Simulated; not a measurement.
# FY, r2SCAN: a self-consistent calculation at fixed positions

Program: an electronic-structure code (development build), plane waves with its own PAW datasets. The cell is a crystal's, with a point defect. It was generated, and needn't be a real material.

## Input

Lengths are in Å, energies in eV and positions fractional. Keys for the starting density, mixing and convergence are left out.

```yaml
crystal:
  lattice:
    - [3.362809, 0.048875, -0.00275]
    - [0.048875, 3.481328, -0.042064]
    - [-0.00275, -0.042064, 3.456615]
  atoms:
    - { symbol: F, position: [0.997009, 0.951681, 0.999564] }
    - { symbol: "Y", position: [0.469614, 0.544267, 0.530487] }
kpoints:
  mp_grid: { grid: [5, 5, 5], shift: [0.5, 0.0, 0.5] }
magnetization:
  spin_polarized: false
scf:
  occupations: { method: fermi_dirac }
  lower_state_search: "off"
hamiltonian:
  pseudopotentials: { kind: paw }
  xc: r2scan
basis:
  ecutwfc: 500
```

## Result

- Free energy: -4669.7491 eV per cell, -2334.8746 eV per atom (its zero depends on the PAW datasets)
- Energy extrapolated to zero smearing: -4669.7140 eV per cell
- Valence electrons: 18
- k-points at the start of the run: 63
- Spin: not polarised

Electrons near each atom are the smooth valence density's integral over a sphere (radii in Å: F 0.96, Y 1.40). The spheres may overlap, only waves up to 11 Å⁻¹ are summed, and the values aren't ionic charges.

| Atom | Electrons |
|---|---|
| F 1 | 6.66 |
| Y 2 | 8.89 |

Long-wave Fourier components of the smooth valence density, as its integral over the cell times exp(-iG·r), in electrons:

| h k l | d, Å | Re | Im |
|---|---|---|---|
| 0 1 0 | 3.479 | -0.36 | 3.46 |
| 0 0 1 | 3.456 | -0.15 | 1.19 |
| 1 0 0 | 3.362 | -0.01 | -1.02 |
| 0 1 -1 | 2.482 | 8.80 | 1.08 |
| 1 1 0 | 2.453 | 8.60 | 1.17 |
| 0 1 1 | 2.423 | 8.14 | -0.36 |
| 1 0 -1 | 2.411 | 8.36 | 1.53 |
| 1 0 1 | 2.408 | 8.64 | 0.10 |
| 1 -1 0 | 2.384 | 7.98 | 0.42 |
| 1 1 -1 | 2.017 | 1.06 | 0.98 |
| 1 1 1 | 1.984 | 1.16 | 2.00 |
| 1 -1 1 | 1.977 | 1.21 | -1.82 |
| 1 -1 -1 | 1.948 | 1.65 | -2.67 |
| 0 2 0 | 1.740 | 4.63 | 0.73 |

This state isn't known to be the ground state.
